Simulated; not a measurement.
# RhFe3NZnAgF3, r2SCAN: a self-consistent calculation at fixed positions

Program: an electronic-structure code (development build), plane waves with its own PAW datasets. The cell is a stack of two films. It was generated, and needn't be a real material.

## Input

Lengths are in Å, energies in eV and positions fractional. Keys for the starting density, mixing and convergence are left out.

```yaml
crystal:
  lattice:
    - [3.78193, 0.008963, -0.020143]
    - [0.008963, 3.816361, 0.013157]
    - [-0.042757, 0.027927, 8.063318]
  atoms:
    - { symbol: Rh, position: [0.834714, 0.829801, 0.327908], spin: 1.0 }
    - { symbol: Fe, position: [0.314942, 0.287915, 0.343879], spin: 4.0 }
    - { symbol: Fe, position: [0.822413, 0.342162, 0.119724], spin: 4.0 }
    - { symbol: Fe, position: [0.285625, 0.802384, 0.117827], spin: 4.0 }
    - { symbol: "N", position: [0.339022, 0.293639, 0.121988] }
    - { symbol: Zn, position: [0.057386, 0.072958, 0.586011] }
    - { symbol: Ag, position: [0.527269, 0.619739, 0.847467] }
    - { symbol: F, position: [0.579751, 0.097608, 0.579614] }
    - { symbol: F, position: [0.003489, 0.572561, 0.60062] }
    - { symbol: F, position: [0.07295, 0.096387, 0.823931] }
kpoints:
  mp_grid: { grid: [5, 5, 3], shift: [0.5, 0.0, 0.0] }
magnetization:
  spin_polarized: true
scf:
  occupations: { method: gaussian, width: 0.0223 }
hamiltonian:
  pseudopotentials: { kind: paw }
  xc: r2scan
basis:
  ecutwfc: 500
```

## Result

- Free energy: -33613.9784 eV per cell, -3361.3978 eV per atom (its zero depends on the PAW datasets)
- Energy extrapolated to zero smearing: -33613.9781 eV per cell
- Valence electrons: 122
- k-points at the start of the run: 38
- Spin: collinear
- Total spin moment of the cell: about 9.9 μB

Electrons near each atom are the smooth valence density's integral over a sphere (radii in Å: Rh 1.40, Fe 1.40, N 1.02, Zn 1.40, Ag 1.40, F 0.96). The spheres may overlap, only waves up to 11 Å⁻¹ are summed, and the values aren't ionic charges. The spin moments are the program's own, from other spheres that don't overlap.

| Atom | Electrons | Spin moment, μB |
|---|---|---|
| Rh 1 | 16.47 | 1.06 |
| Fe 2 | 16.09 | 2.59 |
| Fe 3 | 16.26 | 2.66 |
| Fe 4 | 16.24 | 2.72 |
| N 5 | 5.25 | -0.01 |
| Zn 6 | 12.62 | 0.00 |
| Ag 7 | 17.93 | 0.03 |
| F 8 | 6.81 | 0.02 |
| F 9 | 6.78 | 0.02 |
| F 10 | 6.73 | 0.02 |

Long-wave Fourier components of the smooth valence density, as its integral over the cell times exp(-iG·r), in electrons:

| h k l | d, Å | Re | Im |
|---|---|---|---|
| 0 0 1 | 8.063 | 2.05 | -16.7 |
| 0 0 2 | 4.031 | -9.31 | -7.52 |
| 0 1 0 | 3.816 | 1.45 | -2.08 |
| 1 0 0 | 3.782 | 2.78 | -5.84 |
| 0 1 1 | 3.459 | -19.3 | 7.76 |
| 0 1 -1 | 3.440 | -9.50 | 9.19 |
| 1 0 -1 | 3.438 | -10.4 | 1.95 |
| 1 0 1 | 3.410 | -14.8 | -3.91 |
| 0 1 2 | 2.781 | -5.32 | -9.42 |
| 1 0 -2 | 2.773 | 4.54 | 14.7 |
| 0 1 -2 | 2.762 | 10.9 | 1.03 |
| 1 0 2 | 2.744 | 0.75 | -16.1 |
| 1 1 0 | 2.693 | 7.09 | -10.4 |
| 0 0 3 | 2.688 | -9.74 | 0.23 |

This state isn't known to be the ground state.
